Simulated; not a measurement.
# Rh6P4Mg, r2SCAN: a self-consistent calculation at fixed positions

Program: an electronic-structure code (development build), plane waves with its own PAW datasets. The cell is strained, with displaced atoms. It was generated, and needn't be a real material.

## Input

Lengths are in Å, energies in eV and positions fractional. Keys for the starting density, mixing and convergence are left out.

```yaml
crystal:
  lattice:
    - [3.434542, 6.166351, -0.139087]
    - [-3.266285, 6.069208, 0.043506]
    - [-0.091413, -0.027627, 3.445847]
  atoms:
    - { symbol: Rh, position: [0.208474, 0.61332, 0.511414] }
    - { symbol: Rh, position: [0.625265, 0.197866, 0.508306] }
    - { symbol: Rh, position: [0.198248, 0.189567, 0.534852] }
    - { symbol: Rh, position: [0.547618, 0.928045, 0.986655] }
    - { symbol: Rh, position: [0.942148, 0.511477, 0.02623] }
    - { symbol: Rh, position: [0.52343, 0.536289, 0.017872] }
    - { symbol: P, position: [0.332136, 0.33331, 0.014597] }
    - { symbol: Mg, position: [0.988091, 0.014727, 0.031096] }
    - { symbol: P, position: [0.818681, 0.367317, 0.504734] }
    - { symbol: P, position: [0.361944, 0.813742, 0.520396] }
    - { symbol: P, position: [0.81383, 0.807346, 0.488545] }
kpoints:
  mp_grid: { grid: [3, 3, 5], shift: [0.0, 0.5, 0.0] }
magnetization:
  spin_polarized: false
scf:
  occupations: { method: gaussian, width: 0.0235 }
  lower_state_search: "off"
hamiltonian:
  pseudopotentials: { kind: paw }
  xc: r2scan
basis:
  ecutwfc: 500
```

## Result

- Free energy: -43462.0331 eV per cell, -3951.0939 eV per atom (its zero depends on the PAW datasets)
- Energy extrapolated to zero smearing: -43462.0324 eV per cell
- Valence electrons: 132
- k-points at the start of the run: 23
- Spin: not polarised

Electrons near each atom are the smooth valence density's integral over a sphere (radii in Å: Rh 1.40, P 1.39, Mg 1.40). The spheres may overlap, only waves up to 11 Å⁻¹ are summed, and the values aren't ionic charges.

| Atom | Electrons |
|---|---|
| Rh 1 | 16.95 |
| Rh 2 | 16.91 |
| Rh 3 | 16.98 |
| Rh 4 | 16.81 |
| Rh 5 | 16.86 |
| Rh 6 | 16.89 |
| P 7 | 5.63 |
| Mg 8 | 9.09 |
| P 9 | 5.48 |
| P 10 | 5.57 |
| P 11 | 5.33 |

Long-wave Fourier components of the smooth valence density, as the integral over the cell of the density times exp(-iG·r), in electrons:

| h k l | d, Å | Re | Im |
|---|---|---|---|
| 1 1 0 | 6.115 | -6.07 | 3.96 |
| 1 0 0 | 5.940 | -9.45 | -4.66 |
| 0 1 0 | 5.803 | -9.70 | -7.10 |
| 2 1 0 | 3.525 | -10.3 | -3.00 |
| 0 0 1 | 3.442 | 2.87 | 0.29 |
| 1 2 0 | 3.440 | -9.87 | 0.96 |
| 1 -1 0 | 3.346 | -8.49 | 6.00 |
| 2 2 0 | 3.058 | 19.8 | 23.5 |
| 1 0 -1 | 3.051 | -7.25 | 20.7 |
| 1 1 -1 | 3.018 | -6.54 | -15.1 |
| 0 1 1 | 3.013 | -2.91 | 19.6 |
| 1 1 1 | 2.981 | -6.48 | -20.2 |
| 2 0 0 | 2.970 | 12.6 | -17.7 |
| 0 1 -1 | 2.910 | -6.36 | 13.5 |

This state isn't known to be the ground state.
